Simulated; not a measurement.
# Sr2H2Te2, PBEsol with spin-orbit coupling: a self-consistent calculation at fixed positions

Program: an electronic-structure code (development build), plane waves with its own PAW datasets. The cell is a known structure type with other elements put in, then strained and with its atoms displaced. It was generated, and needn't be a real material.

## Input

Lengths are in Å, energies in eV and positions fractional. Keys for the starting density, mixing and convergence are left out.

```yaml
crystal:
  lattice:
    - [4.150567, -0.014074, -0.104696]
    - [-0.014074, 4.308656, 0.056715]
    - [-0.177754, 0.096291, 7.178913]
  atoms:
    - { symbol: Sr, position: [0.968939, 0.521871, 0.208359] }
    - { symbol: Sr, position: [0.510834, 0.997073, 0.798103] }
    - { symbol: H, position: [0.929124, 0.02855, 0.001799] }
    - { symbol: H, position: [0.527732, 0.427719, 0.00221] }
    - { symbol: Te, position: [0.031589, 0.499593, 0.653654] }
    - { symbol: Te, position: [0.506712, 0.962273, 0.331438] }
kpoints:
  mp_grid: { grid: [4, 4, 3], shift: [0.0, 0.5, 0.0] }
magnetization:
  noncollinear: true
  spin_orbit: true
scf:
  occupations: { method: fermi_dirac }
hamiltonian:
  pseudopotentials: { kind: paw_fr }
  xc: pbesol
basis:
  ecutwfc: 420
```

## Result

- Free energy: -20828.7812 eV per cell, -3471.4635 eV per atom (its zero depends on the PAW datasets)
- Energy extrapolated to zero smearing: -20828.7303 eV per cell
- Valence electrons: 54
- k-points at the start of the run: 24
- Spin: spinor wavefunctions, with every site's spin moment under 0.01 μB

Electrons near each atom are the smooth valence density's integral over a sphere (radii in Å: Sr 1.40, H 0.66, Te 1.40). The spheres may overlap, only waves up to 11 Å⁻¹ are summed, and the values aren't ionic charges.

| Atom | Electrons |
|---|---|
| Sr 1 | 8.17 |
| Sr 2 | 8.14 |
| H 3 | 0.59 |
| H 4 | 0.59 |
| Te 5 | 14.15 |
| Te 6 | 14.16 |

Long-wave Fourier components of the smooth valence density, as its integral over the cell times exp(-iG·r), in electrons:

| h k l | d, Å | Re | Im |
|---|---|---|---|
| 0 0 1 | 7.170 | -8.59 | -0.84 |
| 0 1 0 | 4.308 | -0.22 | 3.26 |
| 1 0 0 | 4.147 | -0.37 | 0.37 |
| 0 1 1 | 3.736 | 4.32 | -8.99 |
| 1 0 -1 | 3.670 | -3.98 | -5.63 |
| 0 1 -1 | 3.650 | -1.60 | 5.87 |
| 0 0 2 | 3.585 | -17.3 | -0.53 |
| 1 0 1 | 3.514 | 1.78 | 9.34 |
| 1 -1 0 | 2.996 | -25.9 | 3.34 |
| 1 1 0 | 2.979 | -26.0 | 0.37 |
| 1 -1 -1 | 2.819 | 8.92 | -2.54 |
| 0 1 2 | 2.792 | -2.69 | 17.9 |
| 1 0 -2 | 2.781 | 3.07 | 19.9 |
| 1 1 -1 | 2.768 | 11.3 | -0.22 |

This state isn't known to be the ground state.
